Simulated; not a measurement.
# Ce2As2, a composed functional: a self-consistent calculation at fixed positions

Program: an electronic-structure code (development build), plane waves with its own PAW datasets. The cell matches entry 9008610 of the Crystallography Open Database, at 0.999 times its volume per atom.

## Input

Lengths are in Å, energies in eV and positions fractional. Keys for the starting density, mixing and convergence are left out.

```yaml
crystal:
  lattice:
    - [3.02885798, 3.02885798, 6.05771597]
    - [-3.02885798, 3.02885798, 0.0]
    - [3.02885798, 3.02885798, 0.0]
  atoms:
    - { symbol: Ce, position: [0.0, 0.0, 0.0] }
    - { symbol: Ce, position: [0.5, 0.5, 0.0] }
    - { symbol: As, position: [0.0, 0.5, 0.5] }
    - { symbol: As, position: [0.5, 0.0, 0.5] }
kpoints:
  mp_grid: { grid: [3, 4, 5], shift: [0.0, 0.0, 0.5] }
magnetization:
  spin_polarized: true
scf:
  occupations: { method: fermi_dirac }
hamiltonian:
  pseudopotentials: { kind: paw }
  xc: { exchange: b88, correlation: pbe }
basis:
  ecutwfc: 420
```

## Result

- Free energy: -22940.9393 eV per cell, -5735.2348 eV per atom (its zero depends on the PAW datasets)
- Energy extrapolated to zero smearing: -22940.7441 eV per cell
- Valence electrons: 54
- k-points at the start of the run: 24
- Spin: collinear
- Total spin moment of the cell: about 1.5 μB

Electrons near each atom are the smooth valence density's integral over a sphere (radii in Å: Ce 1.40, As 1.40). The spheres may overlap, only waves up to 11 Å⁻¹ are summed, and the values aren't ionic charges. The spin moments are the program's own, from other spheres that don't overlap.

| Atom | Electrons | Spin moment, μB |
|---|---|---|
| Ce 1 | 9.28 | 0.70 |
| Ce 2 | 9.28 | 0.70 |
| As 3 | 14.18 | -0.04 |
| As 4 | 14.18 | -0.04 |

Long-wave Fourier components of the smooth valence density, as its integral over the cell times exp(-iG·r), in electrons:

| h k l | d, Å | Re | Im |
|---|---|---|---|
| 2 0 1 | 3.497 | -10.8 | 0.00 |
| 0 0 1 | 3.497 | -10.8 | 0.00 |
| 1 1 0 | 3.497 | -10.8 | 0.00 |
| 1 -1 0 | 3.497 | -10.8 | 0.00 |
| 2 0 0 | 3.029 | 29.6 | 0.00 |
| 1 1 1 | 3.029 | 29.6 | 0.00 |
| 1 -1 1 | 3.029 | 29.6 | 0.00 |
| 3 1 1 | 2.142 | 19.3 | 0.00 |
| 3 -1 1 | 2.142 | 19.3 | 0.00 |
| 1 1 -1 | 2.142 | 19.3 | 0.00 |
| 1 -1 -1 | 2.142 | 19.3 | 0.00 |
| 0 2 0 | 2.142 | 19.3 | 0.00 |
| 2 0 2 | 2.142 | 19.3 | 0.00 |
| 4 0 1 | 1.827 | -10.9 | 0.00 |

This state isn't known to be the ground state. An open f shell has many self-consistent states, and a run often ends in a higher one.
